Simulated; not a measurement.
# ReBa2O6Ca, PBE with spin-orbit coupling: a self-consistent calculation at fixed positions

Program: an electronic-structure code (development build), plane waves with its own PAW datasets. The cell matches entry 1529018 of the Crystallography Open Database, at 1.042 times its volume per atom.

## Input

Lengths are in Å, energies in eV and positions fractional. Keys for the starting density, mixing and convergence are left out.

```yaml
crystal:
  lattice:
    - [0.0, 5.97816, 0.0]
    - [5.97816, 0.0, 0.0]
    - [2.98908, 2.98908, -4.24578]
  atoms:
    - { symbol: Re, position: [0.0, 0.0, 0.0] }
    - { symbol: Ba, position: [0.75, 0.25, 0.5] }
    - { symbol: Ba, position: [0.25, 0.75, 0.5] }
    - { symbol: O, position: [0.257, 0.212, 0.0] }
    - { symbol: O, position: [0.212, 0.743, 0.0] }
    - { symbol: O, position: [0.743, 0.788, 0.0] }
    - { symbol: O, position: [0.788, 0.257, 0.0] }
    - { symbol: O, position: [0.231, 0.231, 0.538] }
    - { symbol: O, position: [0.769, 0.769, 0.462] }
    - { symbol: Ca, position: [0.5, 0.5, 0.0] }
kpoints:
  mp_grid: { grid: [4, 4, 4], shift: [0.0, 0.0, 0.0] }
magnetization:
  noncollinear: true
  spin_orbit: true
scf:
  occupations: { method: fermi_dirac }
hamiltonian:
  pseudopotentials: { kind: paw_fr }
  xc: pbe
basis:
  ecutwfc: 420
```

## Result

- Free energy: -28035.4686 eV per cell, -2803.5469 eV per atom (its zero depends on the PAW datasets)
- Energy extrapolated to zero smearing: -28035.3919 eV per cell
- Valence electrons: 81
- k-points at the start of the run: 64 (the crystal's symmetry wasn't imposed)
- Spin: spinor wavefunctions, with every site's spin moment under 0.01 μB

Electrons near each atom are the smooth valence density's integral over a sphere (radii in Å: Re 1.40, Ba 1.40, O 0.95, Ca 1.40). The spheres may overlap, only waves up to 11 Å⁻¹ are summed, and the values aren't ionic charges.

| Atom | Electrons |
|---|---|
| Re 1 | 14.15 |
| Ba 2 | 7.35 |
| Ba 3 | 7.35 |
| O 4 | 5.67 |
| O 5 | 5.67 |
| O 6 | 5.67 |
| O 7 | 5.67 |
| O 8 | 5.68 |
| O 9 | 5.68 |
| Ca 10 | 8.83 |

Long-wave Fourier components of the smooth valence density, as the integral over the cell of the density times exp(-iG·r), in electrons:

| h k l | d, Å | Re | Im |
|---|---|---|---|
| 0 1 0 | 4.888 | 7.10 | 0.00 |
| 0 1 1 | 4.888 | 7.10 | 0.00 |
| 1 0 0 | 4.888 | 7.10 | 0.00 |
| 1 0 1 | 4.888 | 7.10 | 0.00 |
| 0 0 1 | 4.246 | 17.5 | 0.00 |
| 1 1 1 | 4.227 | 17.0 | 0.00 |
| 1 -1 0 | 4.227 | 17.0 | 0.00 |
| 1 1 0 | 2.996 | 11.5 | 0.00 |
| 1 1 2 | 2.996 | 11.5 | 0.00 |
| 1 -1 1 | 2.996 | 11.5 | 0.00 |
| 1 -1 -1 | 2.996 | 11.5 | 0.00 |
| 0 2 1 | 2.989 | 12.4 | 0.00 |
| 2 0 1 | 2.989 | 12.4 | 0.00 |
| 0 1 2 | 2.558 | 0.44 | 0.00 |

This state isn't known to be the ground state.
